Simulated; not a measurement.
# PdHgBr6Cs2, PBE: a self-consistent calculation at fixed positions

Program: an electronic-structure code (development build), plane waves with its own PAW datasets. The cell is a known structure type with other elements put in, at an estimated volume. It was generated, and needn't be a real material.

## Input

Lengths are in Å, energies in eV and positions fractional. Keys for the starting density, mixing and convergence are left out.

```yaml
crystal:
  lattice:
    - [0.0, 7.69879, 0.0]
    - [7.69879, 0.0, 0.0]
    - [3.849395, 3.849395, -5.632175]
  atoms:
    - { symbol: Pd, position: [0.0, 0.0, 0.0] }
    - { symbol: Hg, position: [0.5, 0.5, 0.0] }
    - { symbol: Br, position: [0.288, 0.288, 0.424] }
    - { symbol: Br, position: [0.712, 0.712, 0.576] }
    - { symbol: Cs, position: [0.75, 0.25, 0.5] }
    - { symbol: Cs, position: [0.25, 0.75, 0.5] }
    - { symbol: Br, position: [0.218, 0.218, 0.0] }
    - { symbol: Br, position: [0.218, 0.782, 0.0] }
    - { symbol: Br, position: [0.782, 0.782, 0.0] }
    - { symbol: Br, position: [0.782, 0.218, 0.0] }
kpoints:
  mp_grid: { grid: [3, 3, 3], shift: [0.0, 0.0, 0.0] }
magnetization:
  spin_polarized: false
scf:
  occupations: { method: fermi_dirac }
  lower_state_search: "off"
hamiltonian:
  pseudopotentials: { kind: paw }
  xc: pbe
basis:
  ecutwfc: 420
```

## Result

- Free energy: -48836.5117 eV per cell, -4883.6512 eV per atom (its zero depends on the PAW datasets)
- Energy extrapolated to zero smearing: -48836.5114 eV per cell
- Valence electrons: 98
- k-points at the start of the run: 6
- Spin: not polarised

Electrons near each atom are the smooth valence density's integral over a sphere (radii in Å: Pd 1.40, Hg 1.40, Br 1.40, Cs 1.40). The spheres may overlap, only waves up to 11 Å⁻¹ are summed, and the values aren't ionic charges.

| Atom | Electrons |
|---|---|
| Pd 1 | 17.52 |
| Hg 2 | 18.67 |
| Br 3 | 6.14 |
| Br 4 | 6.14 |
| Cs 5 | 6.68 |
| Cs 6 | 6.68 |
| Br 7 | 6.16 |
| Br 8 | 6.16 |
| Br 9 | 6.16 |
| Br 10 | 6.16 |

Long-wave Fourier components of the smooth valence density, as its integral over the cell times exp(-iG·r), in electrons:

| h k l | d, Å | Re | Im |
|---|---|---|---|
| 0 1 0 | 6.356 | 0.36 | 0.00 |
| 0 1 1 | 6.356 | 0.36 | 0.00 |
| 1 0 0 | 6.356 | 0.36 | 0.00 |
| 1 0 1 | 6.356 | 0.36 | 0.00 |
| 0 0 1 | 5.632 | 32.5 | 0.00 |
| 1 1 1 | 5.444 | 31.7 | 0.00 |
| 1 -1 0 | 5.444 | 31.7 | 0.00 |
| 1 1 0 | 3.914 | 30.8 | 0.00 |
| 1 1 2 | 3.914 | 30.8 | 0.00 |
| 1 -1 1 | 3.914 | 30.8 | 0.00 |
| 1 -1 -1 | 3.914 | 30.8 | 0.00 |
| 0 2 1 | 3.849 | 30.1 | 0.00 |
| 2 0 1 | 3.849 | 30.1 | 0.00 |
| 0 1 2 | 3.375 | 6.38 | 0.00 |

This state isn't known to be the ground state.
